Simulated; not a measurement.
# Yb2Si2K2S8, PBE +U: a self-consistent calculation at fixed positions

Program: an electronic-structure code (development build), plane waves with its own PAW datasets. The cell is a known structure type with other elements put in, then strained and with its atoms displaced. It was generated, and needn't be a real material.

## Input

Lengths are in Å, energies in eV and positions fractional. Keys for the starting density, mixing and convergence are left out.

```yaml
crystal:
  lattice:
    - [6.124311, 0.008207, -0.003746]
    - [0.008406, 6.264102, -0.008458]
    - [-2.504475, -0.013829, 7.768928]
  atoms:
    - { symbol: Yb, position: [0.250472, 0.214736, 0.432815] }
    - { symbol: Yb, position: [0.728562, 0.722043, 0.543224] }
    - { symbol: Si, position: [0.711958, 0.162538, 0.319683] }
    - { symbol: Si, position: [0.283314, 0.687004, 0.683179] }
    - { symbol: K, position: [0.223973, 0.198522, 0.912765] }
    - { symbol: K, position: [0.778176, 0.721239, 0.080199] }
    - { symbol: S, position: [0.485811, 0.939792, 0.706829] }
    - { symbol: S, position: [0.509648, 0.444732, 0.2849] }
    - { symbol: S, position: [0.51662, 0.461113, 0.720183] }
    - { symbol: S, position: [0.481841, 0.939796, 0.272467] }
    - { symbol: S, position: [0.931553, 0.186512, 0.174874] }
    - { symbol: S, position: [0.094497, 0.675885, 0.838856] }
    - { symbol: S, position: [0.079034, 0.652566, 0.441499] }
    - { symbol: S, position: [0.921175, 0.146761, 0.574] }
kpoints:
  mp_grid: { grid: [3, 3, 3], shift: [0.0, 0.0, 0.5] }
magnetization:
  spin_polarized: false
scf:
  occupations: { method: fermi_dirac }
hamiltonian:
  pseudopotentials: { kind: paw }
  xc: pbe
  hubbard:
    projectors: atomic
    sites: [{ species: Yb, l: f, u: 3.82, j: 0.45 }]
basis:
  ecutwfc: 420
```

## Result

- Free energy: -39167.2854 eV per cell, -2797.6632 eV per atom (its zero depends on the PAW datasets)
- Energy extrapolated to zero smearing: -39167.1109 eV per cell
- Valence electrons: 122
- k-points at the start of the run: 14
- Spin: not polarised

Electrons near each atom are the smooth valence density's integral over a sphere (radii in Å: Yb 1.40, Si 1.40, K 1.40, S 1.32). The spheres may overlap, only waves up to 11 Å⁻¹ are summed, and the values aren't ionic charges.

| Atom | Electrons |
|---|---|
| Yb 1 | 22.23 |
| Yb 2 | 22.20 |
| Si 3 | 4.70 |
| Si 4 | 5.15 |
| K 5 | 7.88 |
| K 6 | 7.87 |
| S 7 | 5.60 |
| S 8 | 5.50 |
| S 9 | 5.59 |
| S 10 | 5.67 |
| S 11 | 5.61 |
| S 12 | 5.58 |
| S 13 | 5.62 |
| S 14 | 5.54 |

Eigenvalues of the Hubbard occupation matrices (for one spin):

- Yb 1 4f: 0.88 0.97 0.99 0.99 0.99 1.00 1.00
- Yb 2 4f: 0.88 0.97 0.98 0.99 0.99 1.00 1.00

Long-wave Fourier components of the smooth valence density, as its integral over the cell times exp(-iG·r), in electrons:

| h k l | d, Å | Re | Im |
|---|---|---|---|
| 0 0 1 | 7.767 | -39.5 | -2.65 |
| 0 1 0 | 6.264 | 1.95 | 1.43 |
| 1 0 0 | 5.828 | -3.93 | -1.13 |
| 1 0 -1 | 5.552 | 5.92 | -0.48 |
| 0 1 -1 | 4.883 | 14.9 | 3.41 |
| 0 1 1 | 4.870 | -15.5 | -5.39 |
| 1 1 0 | 4.270 | -38.6 | -9.67 |
| 1 -1 0 | 4.263 | 40.1 | -3.06 |
| 1 1 -1 | 4.162 | 22.5 | 1.95 |
| 1 -1 -1 | 4.148 | -22.5 | 3.20 |
| 1 0 1 | 4.096 | 3.28 | -1.69 |
| 0 0 2 | 3.884 | 19.6 | 3.82 |
| 1 0 -2 | 3.819 | -23.1 | 2.36 |
| 1 -1 1 | 3.429 | -21.8 | -2.23 |

This state isn't known to be the ground state.
